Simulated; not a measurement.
# Hf4Zn8, r2SCAN: a self-consistent calculation at fixed positions

Program: an electronic-structure code (development build), plane waves with its own PAW datasets. The cell is disordered. It was generated, and needn't be a real material.

## Input

Lengths are in Å, energies in eV and positions fractional. Keys for the starting density, mixing and convergence are left out.

```yaml
crystal:
  lattice:
    - [5.862747, 0.903699, 0.910516]
    - [0.555661, 6.086704, 0.038641]
    - [-0.279295, 0.079627, 6.316931]
  atoms:
    - { symbol: Hf, position: [0.742876, 0.904375, 0.449075] }
    - { symbol: Hf, position: [0.865414, 0.362371, 0.372183] }
    - { symbol: Hf, position: [0.761457, 0.710562, 0.998287] }
    - { symbol: Hf, position: [0.105711, 0.174694, 0.760474] }
    - { symbol: Zn, position: [0.349662, 0.632677, 0.178452] }
    - { symbol: Zn, position: [0.582338, 0.443766, 0.748012] }
    - { symbol: Zn, position: [0.692, 0.207094, 0.04103] }
    - { symbol: Zn, position: [0.059917, 0.598686, 0.635124] }
    - { symbol: Zn, position: [0.418696, 0.304439, 0.460441] }
    - { symbol: Zn, position: [0.363082, 0.778297, 0.599484] }
    - { symbol: Zn, position: [0.051454, 0.962208, 0.127723] }
    - { symbol: Zn, position: [0.279956, 0.264238, 0.122448] }
kpoints:
  mp_grid: { grid: [3, 3, 3], shift: [0.5, 0.5, 0.0] }
magnetization:
  spin_polarized: false
scf:
  occupations: { method: cold, width: 0.1045 }
  lower_state_search: "off"
hamiltonian:
  pseudopotentials: { kind: paw }
  xc: r2scan
basis:
  ecutwfc: 500
```

## Result

- Free energy: -89533.8879 eV per cell, -7461.1573 eV per atom (its zero depends on the PAW datasets)
- Energy extrapolated to zero smearing: -89533.8926 eV per cell
- Valence electrons: 200
- k-points at the start of the run: 14
- Spin: not polarised

Electrons near each atom are the smooth valence density's integral over a sphere (radii in Å: Hf 1.40, Zn 1.40). The spheres may overlap, only waves up to 11 Å⁻¹ are summed, and the values aren't ionic charges.

| Atom | Electrons |
|---|---|
| Hf 1 | 23.93 |
| Hf 2 | 24.01 |
| Hf 3 | 23.81 |
| Hf 4 | 23.92 |
| Zn 5 | 11.29 |
| Zn 6 | 11.51 |
| Zn 7 | 11.57 |
| Zn 8 | 11.64 |
| Zn 9 | 11.63 |
| Zn 10 | 11.47 |
| Zn 11 | 11.66 |
| Zn 12 | 11.56 |

Long-wave Fourier components of the smooth valence density, as its integral over the cell times exp(-iG·r), in electrons:

| h k l | d, Å | Re | Im |
|---|---|---|---|
| 0 0 1 | 6.285 | -9.57 | -5.86 |
| 0 1 0 | 5.934 | -6.56 | -10.4 |
| 1 0 0 | 5.791 | 16.3 | 24.1 |
| 1 1 0 | 4.752 | -7.40 | -11.1 |
| 1 0 1 | 4.513 | 18.7 | 2.76 |
| 0 1 -1 | 4.340 | 0.76 | 5.53 |
| 0 1 1 | 4.289 | 2.20 | 3.99 |
| 1 0 -1 | 4.043 | -16.4 | -5.18 |
| 1 1 1 | 3.947 | 17.4 | -11.1 |
| 1 -1 0 | 3.723 | 29.0 | 10.6 |
| 1 1 -1 | 3.652 | -14.6 | -3.53 |
| 1 -1 1 | 3.319 | 35.2 | -5.37 |
| 0 0 2 | 3.142 | 16.5 | -10.1 |
| 1 -1 -1 | 3.098 | 23.3 | -28.9 |

This state isn't known to be the ground state.
